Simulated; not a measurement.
# Zn2Li2, r2SCAN: a self-consistent calculation at fixed positions

Program: an electronic-structure code (development build), plane waves with its own PAW datasets. The cell is disordered. It was generated, and needn't be a real material.

## Input

Lengths are in Å, energies in eV and positions fractional. Keys for the starting density, mixing and convergence are left out.

```yaml
crystal:
  lattice:
    - [3.61036, 0.067355, 0.27727]
    - [0.299153, 3.760494, 0.028142]
    - [-0.043777, -0.375097, 3.992869]
  atoms:
    - { symbol: Zn, position: [0.385756, 0.468189, 0.102758] }
    - { symbol: Zn, position: [0.80475, 0.500677, 0.612592] }
    - { symbol: Li, position: [0.984043, 0.99325, 0.999011] }
    - { symbol: Li, position: [0.386415, 0.003268, 0.483044] }
kpoints:
  mp_grid: { grid: [5, 5, 5], shift: [0.0, 0.0, 0.0] }
magnetization:
  spin_polarized: false
scf:
  occupations: { method: tetrahedron }
  lower_state_search: "off"
hamiltonian:
  pseudopotentials: { kind: paw }
  xc: r2scan
basis:
  ecutwfc: 500
```

## Result

- Free energy: -7061.2794 eV per cell, -1765.3198 eV per atom (its zero depends on the PAW datasets)
- Valence electrons: 30
- k-points at the start of the run: 63
- Spin: not polarised

Electrons near each atom are the smooth valence density's integral over a sphere (radii in Å: Zn 1.40, Li 1.40). The spheres may overlap, only waves up to 11 Å⁻¹ are summed, and the values aren't ionic charges.

| Atom | Electrons |
|---|---|
| Zn 1 | 11.36 |
| Zn 2 | 11.31 |
| Li 3 | 3.03 |
| Li 4 | 3.06 |

Long-wave Fourier components of the smooth valence density, as its integral over the cell times exp(-iG·r), in electrons:

| h k l | d, Å | Re | Im |
|---|---|---|---|
| 0 0 1 | 3.985 | 0.39 | 0.24 |
| 0 1 0 | 3.738 | -14.4 | -1.80 |
| 1 0 0 | 3.595 | -3.39 | 1.50 |
| 0 1 -1 | 2.863 | 0.84 | -0.53 |
| 1 0 1 | 2.771 | -12.1 | -3.09 |
| 1 1 0 | 2.737 | 2.49 | -2.02 |
| 0 1 1 | 2.607 | -1.11 | -1.78 |
| 1 0 -1 | 2.578 | 4.28 | -13.5 |
| 1 -1 0 | 2.466 | 4.40 | -4.31 |
| 1 1 -1 | 2.270 | 0.42 | 14.6 |
| 1 1 1 | 2.243 | 15.3 | 6.62 |
| 1 -1 1 | 2.210 | 15.3 | 3.80 |
| 1 -1 -1 | 1.999 | 2.91 | 12.7 |
| 0 0 2 | 1.992 | 5.66 | -12.0 |

This state isn't known to be the ground state.
